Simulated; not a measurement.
# Rh6CaAs4, PBE: a self-consistent calculation at fixed positions

Program: an electronic-structure code (development build), plane waves with its own PAW datasets. The cell is disordered. It was generated, and needn't be a real material.

## Input

Lengths are in Å, energies in eV and positions fractional. Keys for the starting density, mixing and convergence are left out.

```yaml
crystal:
  lattice:
    - [6.253462, -0.079849, -0.502345]
    - [-0.185649, 4.755503, -0.466068]
    - [-0.718788, 0.517374, 5.807073]
  atoms:
    - { symbol: Rh, position: [0.559841, 0.410675, 0.728291] }
    - { symbol: Rh, position: [0.819867, 0.073457, 0.335538] }
    - { symbol: Rh, position: [0.3279, 0.932775, 0.882027] }
    - { symbol: Ca, position: [0.878143, 0.011005, 0.813848] }
    - { symbol: As, position: [0.47663, 0.287524, 0.181395] }
    - { symbol: As, position: [0.646313, 0.691352, 0.084396] }
    - { symbol: As, position: [0.162503, 0.04103, 0.212309] }
    - { symbol: As, position: [0.955736, 0.515006, 0.993153] }
    - { symbol: Rh, position: [0.214388, 0.523942, 0.362488] }
    - { symbol: Rh, position: [0.850698, 0.573688, 0.496859] }
    - { symbol: Rh, position: [0.481629, 0.939755, 0.505851] }
kpoints:
  mp_grid: { grid: [3, 4, 3], shift: [0.0, 0.0, 0.5] }
magnetization:
  spin_polarized: false
scf:
  occupations: { method: fermi_dirac }
  lower_state_search: "off"
hamiltonian:
  pseudopotentials: { kind: paw }
  xc: pbe
basis:
  ecutwfc: 420
```

## Result

- Free energy: -59655.0917 eV per cell, -5423.1902 eV per atom (its zero depends on the PAW datasets)
- Energy extrapolated to zero smearing: -59654.9340 eV per cell
- Valence electrons: 172
- k-points at the start of the run: 19
- Spin: not polarised

Electrons near each atom are the smooth valence density's integral over a sphere (radii in Å: Rh 1.40, Ca 1.40, As 1.40). The spheres may overlap, only waves up to 11 Å⁻¹ are summed, and the values aren't ionic charges.

| Atom | Electrons |
|---|---|
| Rh 1 | 16.35 |
| Rh 2 | 16.64 |
| Rh 3 | 16.38 |
| Ca 4 | 9.04 |
| As 5 | 14.73 |
| As 6 | 14.75 |
| As 7 | 14.71 |
| As 8 | 14.43 |
| Rh 9 | 16.51 |
| Rh 10 | 16.38 |
| Rh 11 | 16.52 |

Long-wave Fourier components of the smooth valence density, as its integral over the cell times exp(-iG·r), in electrons:

| h k l | d, Å | Re | Im |
|---|---|---|---|
| 1 0 0 | 6.138 | -12.8 | 8.40 |
| 0 0 1 | 5.752 | -1.61 | -22.3 |
| 0 1 0 | 4.777 | -0.05 | 2.54 |
| 1 0 -1 | 4.699 | 9.46 | 4.84 |
| 1 -1 0 | 3.855 | -4.39 | -17.2 |
| 1 0 1 | 3.828 | -5.90 | -15.7 |
| 0 1 -1 | 3.699 | 8.25 | 3.77 |
| 1 1 0 | 3.690 | -9.46 | -8.50 |
| 0 1 1 | 3.651 | -6.28 | -2.06 |
| 1 -1 -1 | 3.391 | -1.03 | -4.75 |
| 1 1 -1 | 3.311 | -10.4 | -21.6 |
| 2 0 0 | 3.069 | 3.64 | 13.4 |
| 1 -1 1 | 3.043 | 23.7 | -21.9 |
| 2 0 -1 | 2.969 | 17.8 | -22.8 |

This state isn't known to be the ground state.
